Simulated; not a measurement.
# N2Ti2I2, HSE06: a self-consistent calculation at fixed positions

Program: an electronic-structure code (development build), plane waves with its own PAW datasets. The cell matches entry 1537488 of the Crystallography Open Database, at 0.980 times its volume per atom.

## Input

Lengths are in Å, energies in eV and positions fractional. Keys for the starting density, mixing and convergence are left out.

```yaml
crystal:
  lattice:
    - [3.914679, 0.0, 0.0]
    - [0.0, 3.491524, 0.0]
    - [0.0, 0.0, 8.895191]
  atoms:
    - { symbol: "N", position: [0.0, 0.0, 0.97] }
    - { symbol: "N", position: [0.5, 0.5, 0.03] }
    - { symbol: Ti, position: [0.0, 0.5, 0.08], spin: 1.0 }
    - { symbol: Ti, position: [0.5, 0.0, 0.92], spin: 1.0 }
    - { symbol: I, position: [0.0, 0.0, 0.315] }
    - { symbol: I, position: [0.5, 0.5, 0.685] }
kpoints:
  mp_grid: { grid: [5, 5, 2], shift: [0, 0, 0] }
magnetization:
  spin_polarized: true
scf:
  occupations: { method: fermi_dirac }
hamiltonian:
  pseudopotentials: { kind: paw }
  xc: hse06
total_charge: -1
basis:
  ecutwfc: 420
```

## Result

- Free energy: -20797.9051 eV per cell, -3466.3175 eV per atom (its zero depends on the PAW datasets)
- Energy extrapolated to zero smearing: -20797.8883 eV per cell
- Valence electrons: 69
- k-points at the start of the run: 18
- Spin: collinear
- Total spin moment of the cell: about 0.9 μB

Electrons near each atom are the smooth valence density's integral over a sphere (radii in Å: N 1.02, Ti 1.40, I 1.40). The spheres may overlap, only waves up to 11 Å⁻¹ are summed, and the values aren't ionic charges. The spin moments are the program's own, from other spheres that don't overlap.

| Atom | Electrons | Spin moment, μB |
|---|---|---|
| N 1 | 5.12 | -0.04 |
| N 2 | 5.09 | -0.10 |
| Ti 3 | 11.71 | 0.31 |
| Ti 4 | 11.73 | 0.39 |
| I 5 | 15.32 | 0.00 |
| I 6 | 15.33 | -0.01 |

Long-wave Fourier components of the smooth valence density, as its integral over the cell times exp(-iG·r), in electrons:

| h k l | d, Å | Re | Im |
|---|---|---|---|
| 0 0 1 | 8.895 | 16.4 | -0.01 |
| 0 0 2 | 4.448 | -0.12 | -0.02 |
| 1 0 0 | 3.915 | -0.08 | 0.00 |
| 1 0 1 | 3.583 | -0.04 | -27.7 |
| 1 0 -1 | 3.583 | -0.04 | 27.7 |
| 0 1 1 | 3.250 | -0.01 | -11.1 |
| 0 1 -1 | 3.250 | -0.01 | 11.1 |
| 0 0 3 | 2.965 | 25.8 | 0.00 |
| 1 0 2 | 2.938 | -0.01 | 5.03 |
| 1 0 -2 | 2.938 | -0.01 | -5.03 |
| 0 1 2 | 2.746 | 0.02 | 27.4 |
| 0 1 -2 | 2.746 | 0.02 | -27.4 |
| 1 1 0 | 2.606 | 11.1 | 0.00 |
| 1 -1 0 | 2.606 | 11.1 | 0.00 |

This state isn't known to be the ground state. A hybrid can settle in a wrong state on a partly filled d or f shell, so these values are doubtful.
